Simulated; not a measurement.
# Yb2S6Zr2, a composed functional: a self-consistent calculation at fixed positions

Program: an electronic-structure code (development build), plane waves with its own PAW datasets. The cell is a known structure type with other elements put in, at an estimated volume. It was generated, and needn't be a real material.

## Input

Lengths are in Å, energies in eV and positions fractional. Keys for the starting density, mixing and convergence are left out.

```yaml
crystal:
  lattice:
    - [3.706709, 0.0, 0.0]
    - [1.853355, -5.966557, 0.0]
    - [0.0, 0.0, -8.987623]
  atoms:
    - { symbol: Yb, position: [0.0, 0.0, 0.0] }
    - { symbol: Yb, position: [0.0, 0.0, 0.5] }
    - { symbol: S, position: [0.3585, 0.283, 0.9389] }
    - { symbol: S, position: [0.6415, 0.717, 0.4389] }
    - { symbol: S, position: [0.6415, 0.717, 0.0611] }
    - { symbol: S, position: [0.3585, 0.283, 0.5611] }
    - { symbol: S, position: [0.0835, 0.833, 0.75] }
    - { symbol: S, position: [0.9165, 0.167, 0.25] }
    - { symbol: Zr, position: [0.74651, 0.50698, 0.75] }
    - { symbol: Zr, position: [0.25349, 0.49302, 0.25] }
kpoints:
  mp_grid: { grid: [5, 3, 2], shift: [0.0, 0.0, 0.0] }
magnetization:
  spin_polarized: false
scf:
  occupations: { method: gaussian, width: 0.049 }
  lower_state_search: standard
hamiltonian:
  pseudopotentials: { kind: paw }
  xc: { exchange: r2scan, correlation: pbe }
basis:
  ecutwfc: 500
```

## Result

- Free energy: -41450.3052 eV per cell, -4145.0305 eV per atom (its zero depends on the PAW datasets)
- Energy extrapolated to zero smearing: -41450.3033 eV per cell
- Valence electrons: 108
- k-points at the start of the run: 16
- Spin: not polarised

Electrons near each atom are the smooth valence density's integral over a sphere (radii in Å: Yb 1.40, S 1.32, Zr 1.40). The spheres may overlap, only waves up to 11 Å⁻¹ are summed, and the values aren't ionic charges.

| Atom | Electrons |
|---|---|
| Yb 1 | 22.40 |
| Yb 2 | 22.40 |
| S 3 | 5.48 |
| S 4 | 5.48 |
| S 5 | 5.48 |
| S 6 | 5.48 |
| S 7 | 5.61 |
| S 8 | 5.61 |
| Zr 9 | 9.64 |
| Zr 10 | 9.64 |

Long-wave Fourier components of the smooth valence density, as its integral over the cell times exp(-iG·r), in electrons:

| h k l | d, Å | Re | Im |
|---|---|---|---|
| 0 1 0 | 5.967 | 24.5 | 0.00 |
| 0 1 1 | 4.971 | -2.04 | 0.00 |
| 0 1 -1 | 4.971 | 2.04 | 0.00 |
| 0 0 2 | 4.494 | 26.7 | 0.00 |
| 0 1 2 | 3.590 | 44.5 | 0.00 |
| 0 1 -2 | 3.590 | 44.5 | 0.00 |
| 1 0 0 | 3.540 | 32.9 | 0.00 |
| 1 1 0 | 3.540 | 32.9 | 0.00 |
| 1 1 1 | 3.294 | 5.94 | 0.00 |
| 1 1 -1 | 3.294 | -5.94 | 0.00 |
| 1 0 1 | 3.294 | -5.94 | 0.00 |
| 1 0 -1 | 3.294 | 5.94 | 0.00 |
| 0 2 0 | 2.983 | 31.9 | 0.00 |
| 0 2 1 | 2.831 | -4.62 | 0.00 |

This state isn't known to be the ground state.
